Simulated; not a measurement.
# Al4I2La4, LDA: a self-consistent calculation at fixed positions

Program: an electronic-structure code (development build), plane waves with its own PAW datasets. The cell matches entry 1535086 of the Crystallography Open Database, at 1.048 times its volume per atom.

## Input

Lengths are in Å, energies in eV and positions fractional. Keys for the starting density, mixing and convergence are left out.

```yaml
crystal:
  lattice:
    - [4.440116, 0.0, 0.0]
    - [-2.220058, 3.845253, 0.0]
    - [0.0, 0.0, 17.880104]
  atoms:
    - { symbol: Al, position: [0.6667, 0.3333, 0.006] }
    - { symbol: Al, position: [0.3334, 0.6667, 0.506] }
    - { symbol: Al, position: [0.6667, 0.3333, 0.494] }
    - { symbol: Al, position: [0.3333, 0.6666, 0.994] }
    - { symbol: I, position: [0.3333, 0.6667, 0.25] }
    - { symbol: I, position: [0.6666, 0.3333, 0.75] }
    - { symbol: La, position: [0.0, 0.0, 0.11982] }
    - { symbol: La, position: [0.0, 0.0, 0.61982] }
    - { symbol: La, position: [0.0, 0.0, 0.38018] }
    - { symbol: La, position: [0.0, 0.0, 0.88018] }
kpoints:
  mp_grid: { grid: [5, 5, 1], shift: [0.0, 0.0, 0.5] }
magnetization:
  spin_polarized: false
scf:
  occupations: { method: fermi_dirac }
  lower_state_search: "off"
hamiltonian:
  pseudopotentials: { kind: paw }
  xc: lda
basis:
  ecutwfc: 420
```

## Result

- Free energy: -41075.3983 eV per cell, -4107.5398 eV per atom (its zero depends on the PAW datasets)
- Energy extrapolated to zero smearing: -41075.2895 eV per cell
- Valence electrons: 90
- k-points at the start of the run: 13
- Spin: not polarised

Electrons near each atom are the smooth valence density's integral over a sphere (radii in Å: Al 1.40, I 1.40, La 1.40). The spheres may overlap, only waves up to 11 Å⁻¹ are summed, and the values aren't ionic charges.

| Atom | Electrons |
|---|---|
| Al 1 | 2.18 |
| Al 2 | 2.18 |
| Al 3 | 2.18 |
| Al 4 | 2.18 |
| I 5 | 15.12 |
| I 6 | 15.12 |
| La 7 | 8.18 |
| La 8 | 8.18 |
| La 9 | 8.18 |
| La 10 | 8.18 |

Long-wave Fourier components of the smooth valence density, as its integral over the cell times exp(-iG·r), in electrons:

| h k l | d, Å | Re | Im |
|---|---|---|---|
| 0 0 2 | 8.940 | -18.8 | 0.00 |
| 0 0 4 | 4.470 | 5.73 | 0.00 |
| 1 0 0 | 3.845 | 8.11 | 0.00 |
| 1 -1 0 | 3.845 | 8.11 | 0.00 |
| 0 1 0 | 3.845 | 8.12 | 0.00 |
| 1 0 1 | 3.759 | -20.5 | -0.01 |
| 1 0 -1 | 3.759 | 20.5 | 0.01 |
| 1 -1 1 | 3.759 | 20.5 | 0.01 |
| 1 -1 -1 | 3.759 | -20.5 | -0.01 |
| 0 1 1 | 3.759 | 20.5 | 0.00 |
| 0 1 -1 | 3.759 | -20.5 | 0.00 |
| 1 0 2 | 3.532 | 11.0 | 0.00 |
| 1 0 -2 | 3.532 | 11.0 | 0.00 |
| 1 -1 2 | 3.532 | 11.0 | 0.00 |

This state isn't known to be the ground state.
